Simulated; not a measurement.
# InF2, B3LYP: a self-consistent calculation at fixed positions

Program: an electronic-structure code (development build), plane waves with its own PAW datasets. The system is an isolated atom, molecule or cluster in a periodic box.

## Input

Lengths are in Å, energies in eV and positions fractional. Keys for the starting density, mixing and convergence are left out.

```yaml
crystal:
  lattice:
    - [12.853583, 0.0, 0.0]
    - [0.0, 12.853583, 0.0]
    - [0.0, 0.0, 12.853583]
  atoms:
    - { symbol: In, position: [0.5, 0.5, 0.5] }
    - { symbol: F, position: [0.632070191, 0.5, 0.591621122] }
    - { symbol: F, position: [0.367929809, 0.5, 0.591621122] }
kpoints:
  mp_grid: { grid: [1, 1, 1], shift: [0, 0, 0] }
magnetization:
  spin_polarized: false
scf:
  occupations: { method: fermi_dirac }
hamiltonian:
  pseudopotentials: { kind: paw }
  xc: b3lyp
basis:
  ecutwfc: 420
```

## Result

- Free energy: -7231.9099 eV per cell, -2410.6366 eV per atom (its zero depends on the PAW datasets)
- Valence electrons: 27
- k-points at the start of the run: 1
- Spin: not polarised

Electrons near each atom are the smooth valence density's integral over a sphere (radii in Å: In 1.40, F 0.96). The spheres may overlap, only waves up to 11 Å⁻¹ are summed, and the values aren't ionic charges.

| Atom | Electrons |
|---|---|
| In 1 | 11.27 |
| F 2 | 6.63 |
| F 3 | 6.63 |

Long-wave Fourier components of the smooth valence density, as its integral over the cell times exp(-iG·r), in electrons:

| h k l | d, Å | Re | Im |
|---|---|---|---|
| 0 0 1 | 12.854 | -24.0 | 7.89 |
| 0 1 0 | 12.854 | -26.4 | 0.00 |
| 1 0 0 | 12.854 | -21.6 | 0.00 |
| 0 1 1 | 9.089 | 23.5 | -7.75 |
| 0 1 -1 | 9.089 | 23.5 | 7.75 |
| 1 0 1 | 9.089 | 19.5 | -5.22 |
| 1 0 -1 | 9.089 | 19.5 | 5.22 |
| 1 1 0 | 9.089 | 21.1 | 0.00 |
| 1 -1 0 | 9.089 | 21.1 | 0.00 |
| 1 1 1 | 7.421 | -19.0 | 5.13 |
| 1 1 -1 | 7.421 | -19.0 | -5.13 |
| 1 -1 1 | 7.421 | -19.0 | 5.13 |
| 1 -1 -1 | 7.421 | -19.0 | -5.13 |
| 0 0 2 | 6.427 | 16.4 | -12.6 |

This state isn't known to be the ground state.
